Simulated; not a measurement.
# Ni2TbP2, PBE: a self-consistent calculation at fixed positions

Program: an electronic-structure code (development build), plane waves with its own PAW datasets. The cell matches entry 1539029 of the Crystallography Open Database, at 0.985 times its volume per atom.

## Input

Lengths are in Å, energies in eV and positions fractional. Keys for the starting density, mixing and convergence are left out.

```yaml
crystal:
  lattice:
    - [0.0, 3.849391, 0.0]
    - [3.849391, 0.0, 0.0]
    - [1.924696, 1.924696, -4.656418]
  atoms:
    - { symbol: Ni, position: [0.75, 0.25, 0.5], spin: 2, spin_axis: [0.84086, 0.25995, -0.47474] }
    - { symbol: Ni, position: [0.25, 0.75, 0.5], spin: 2, spin_axis: [0.1398, 0.11293, -0.98372] }
    - { symbol: Tb, position: [0.0, 0.0, 0.0], spin: 6, spin_axis: [0.04628, -0.08159, -0.99559] }
    - { symbol: P, position: [0.376, 0.376, 0.248] }
    - { symbol: P, position: [0.624, 0.624, 0.752] }
kpoints:
  mp_grid: { grid: [5, 5, 4], shift: [0.5, 0.5, 0.5] }
magnetization:
  noncollinear: true
  spin_orbit: false
scf:
  occupations: { method: methfessel_paxton, width: 0.1807 }
hamiltonian:
  pseudopotentials: { kind: paw }
  xc: pbe
basis:
  ecutwfc: 420
```

## Result

- Free energy: -23139.6033 eV per cell, -4627.9207 eV per atom (its zero depends on the PAW datasets)
- Energy extrapolated to zero smearing: -23139.6010 eV per cell
- Valence electrons: 65
- k-points at the start of the run: 50
- Spin: spinor wavefunctions
- Total spin moment of the cell: about (0.2, -0.5, -5.9) μB

Electrons near each atom are the smooth valence density's integral over a sphere (radii in Å: Ni 1.38, Tb 1.40, P 1.39). The spheres may overlap, only waves up to 11 Å⁻¹ are summed, and the values aren't ionic charges. The spin moments are the program's own, under a smooth weight round each atom that overlaps its neighbours', so an atom can show some of a neighbour's spin and they needn't add up to the total.

| Atom | Electrons | Spin moment (x, y, z), μB |
|---|---|---|
| Ni 1 | 18.29 | 0.00, 0.00, -0.04 |
| Ni 2 | 18.29 | 0.00, 0.00, -0.04 |
| Tb 3 | 16.93 | 0.21, -0.49, -5.60 |
| P 4 | 5.11 | 0.00, 0.00, 0.00 |
| P 5 | 5.11 | 0.00, 0.00, 0.00 |

Long-wave Fourier components of the smooth valence density, as its integral over the cell times exp(-iG·r), in electrons:

| h k l | d, Å | Re | Im |
|---|---|---|---|
| 0 0 1 | 4.656 | -16.7 | 0.00 |
| 0 1 0 | 3.558 | 9.58 | 0.00 |
| 0 1 1 | 3.558 | 9.58 | 0.00 |
| 1 0 0 | 3.558 | 9.58 | 0.00 |
| 1 0 1 | 3.558 | 9.58 | 0.00 |
| 1 1 1 | 2.722 | -12.6 | 0.00 |
| 1 -1 0 | 2.722 | -12.6 | 0.00 |
| 0 1 2 | 2.416 | 10.8 | 0.00 |
| 0 1 -1 | 2.416 | 10.8 | 0.00 |
| 1 0 2 | 2.416 | 10.8 | 0.00 |
| 1 0 -1 | 2.416 | 10.8 | 0.00 |
| 1 1 0 | 2.350 | 32.9 | 0.00 |
| 1 1 2 | 2.350 | 32.9 | 0.00 |
| 1 -1 1 | 2.350 | 32.9 | 0.00 |

A later search on this cell and these settings reached a state 1.3 meV per atom lower, so the state above isn't the ground state. An open f shell has many self-consistent states, and a run often ends in a higher one.
